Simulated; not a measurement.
# Rh2BiPb, PBE: a self-consistent calculation at fixed positions

Program: an electronic-structure code (development build), plane waves with its own PAW datasets. The cell is a known structure type with other elements put in, then strained and with its atoms displaced. It was generated, and needn't be a real material.

## Input

Lengths are in Å, energies in eV and positions fractional. Keys for the starting density, mixing and convergence are left out.

```yaml
crystal:
  lattice:
    - [-0.002951, 3.400873, 3.422463]
    - [3.401668, -0.001558, 3.42107]
    - [3.421196, 3.419008, -0.021086]
  atoms:
    - { symbol: Rh, position: [0.249063, 0.25898, 0.244636] }
    - { symbol: Rh, position: [0.75181, 0.75383, 0.748585] }
    - { symbol: Bi, position: [0.504787, 0.484213, 0.511662] }
    - { symbol: Pb, position: [0.008174, 0.995449, 0.989796] }
kpoints:
  mp_grid: { grid: [5, 5, 5], shift: [0.0, 0.0, 0.5] }
magnetization:
  spin_polarized: false
scf:
  occupations: { method: fermi_dirac }
  lower_state_search: "off"
hamiltonian:
  pseudopotentials: { kind: paw }
  xc: pbe
basis:
  ecutwfc: 420
```

## Result

- Free energy: -37108.2989 eV per cell, -9277.0747 eV per atom (its zero depends on the PAW datasets)
- Energy extrapolated to zero smearing: -37108.2247 eV per cell
- Valence electrons: 63
- k-points at the start of the run: 63
- Spin: not polarised

Electrons near each atom are the smooth valence density's integral over a sphere (radii in Å: Rh 1.40, Bi 1.40, Pb 1.40). The spheres may overlap, only waves up to 11 Å⁻¹ are summed, and the values aren't ionic charges.

| Atom | Electrons |
|---|---|
| Rh 1 | 16.12 |
| Rh 2 | 16.12 |
| Bi 3 | 12.85 |
| Pb 4 | 12.09 |

Long-wave Fourier components of the smooth valence density, as its integral over the cell times exp(-iG·r), in electrons:

| h k l | d, Å | Re | Im |
|---|---|---|---|
| 0 0 1 | 3.970 | -0.25 | 1.35 |
| 1 0 0 | 3.942 | -0.36 | -0.18 |
| 0 1 0 | 3.940 | -0.94 | -0.70 |
| 1 1 1 | 3.938 | -0.70 | 0.43 |
| 1 1 0 | 3.432 | -6.33 | 1.46 |
| 0 1 1 | 3.413 | -6.36 | 1.47 |
| 1 0 1 | 3.411 | -6.36 | -1.26 |
| 1 0 -1 | 2.428 | 29.1 | -0.82 |
| 0 1 -1 | 2.426 | 29.0 | -0.26 |
| 1 1 2 | 2.418 | 29.0 | 0.13 |
| 2 1 1 | 2.412 | 28.9 | -0.68 |
| 1 2 1 | 2.412 | 28.9 | -0.12 |
| 1 -1 0 | 2.407 | 28.8 | -0.56 |
| 1 1 -1 | 2.075 | -0.40 | -1.04 |

This state isn't known to be the ground state.
